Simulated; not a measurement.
# Rh4P2, BLYP: a self-consistent calculation at fixed positions

Program: an electronic-structure code (development build), plane waves with its own PAW datasets. The cell is strained, with displaced atoms. It was generated, and needn't be a real material.

## Input

Lengths are in Å, energies in eV and positions fractional. Keys for the starting density, mixing and convergence are left out.

```yaml
crystal:
  lattice:
    - [-2.777583, 5.582426, 2.851055]
    - [2.800142, 0.040487, 2.79264]
    - [2.810615, 2.792722, 0.030014]
  atoms:
    - { symbol: Rh, position: [0.128436, 0.388384, 0.241298] }
    - { symbol: Rh, position: [0.630068, 0.871896, 0.255715] }
    - { symbol: Rh, position: [0.384346, 0.109764, 0.738232] }
    - { symbol: Rh, position: [0.882505, 0.618047, 0.757124] }
    - { symbol: P, position: [0.987645, 0.991888, 0.992698] }
    - { symbol: P, position: [0.501693, 0.486283, 0.008865] }
kpoints:
  mp_grid: { grid: [3, 5, 6], shift: [0.0, 0.0, 0.0] }
magnetization:
  spin_polarized: false
scf:
  occupations: { method: fermi_dirac }
  lower_state_search: "off"
hamiltonian:
  pseudopotentials: { kind: paw }
  xc: blyp
basis:
  ecutwfc: 420
```

## Result

- Free energy: -27191.4885 eV per cell, -4531.9147 eV per atom (its zero depends on the PAW datasets)
- Energy extrapolated to zero smearing: -27191.4539 eV per cell
- Valence electrons: 78
- k-points at the start of the run: 46
- Spin: not polarised

Electrons near each atom are the smooth valence density's integral over a sphere (radii in Å: Rh 1.40, P 1.39). The spheres may overlap, only waves up to 11 Å⁻¹ are summed, and the values aren't ionic charges.

| Atom | Electrons |
|---|---|
| Rh 1 | 16.51 |
| Rh 2 | 16.59 |
| Rh 3 | 16.52 |
| Rh 4 | 16.59 |
| P 5 | 5.37 |
| P 6 | 5.34 |

Long-wave Fourier components of the smooth valence density, as the integral over the cell of the density times exp(-iG·r), in electrons:

| h k l | d, Å | Re | Im |
|---|---|---|---|
| 1 0 0 | 6.474 | -0.01 | 0.58 |
| 0 1 1 | 3.388 | -1.44 | 1.57 |
| 1 0 1 | 3.345 | 1.73 | 0.42 |
| 0 1 0 | 3.345 | -0.42 | 1.26 |
| 1 1 1 | 3.255 | 5.95 | 0.45 |
| 2 0 0 | 3.237 | 5.25 | 0.17 |
| 0 0 1 | 3.208 | 3.87 | -0.04 |
| 1 -1 0 | 3.192 | 1.04 | 0.01 |
| 1 -1 -1 | 2.800 | -37.1 | 2.75 |
| 1 1 0 | 2.792 | -37.2 | 1.19 |
| 2 0 1 | 2.781 | -37.0 | 2.93 |
| 2 1 1 | 2.587 | -1.09 | -0.60 |
| 1 0 -1 | 2.559 | 1.43 | 0.26 |
| 2 -1 0 | 2.543 | -0.23 | 1.47 |

This state isn't known to be the ground state.
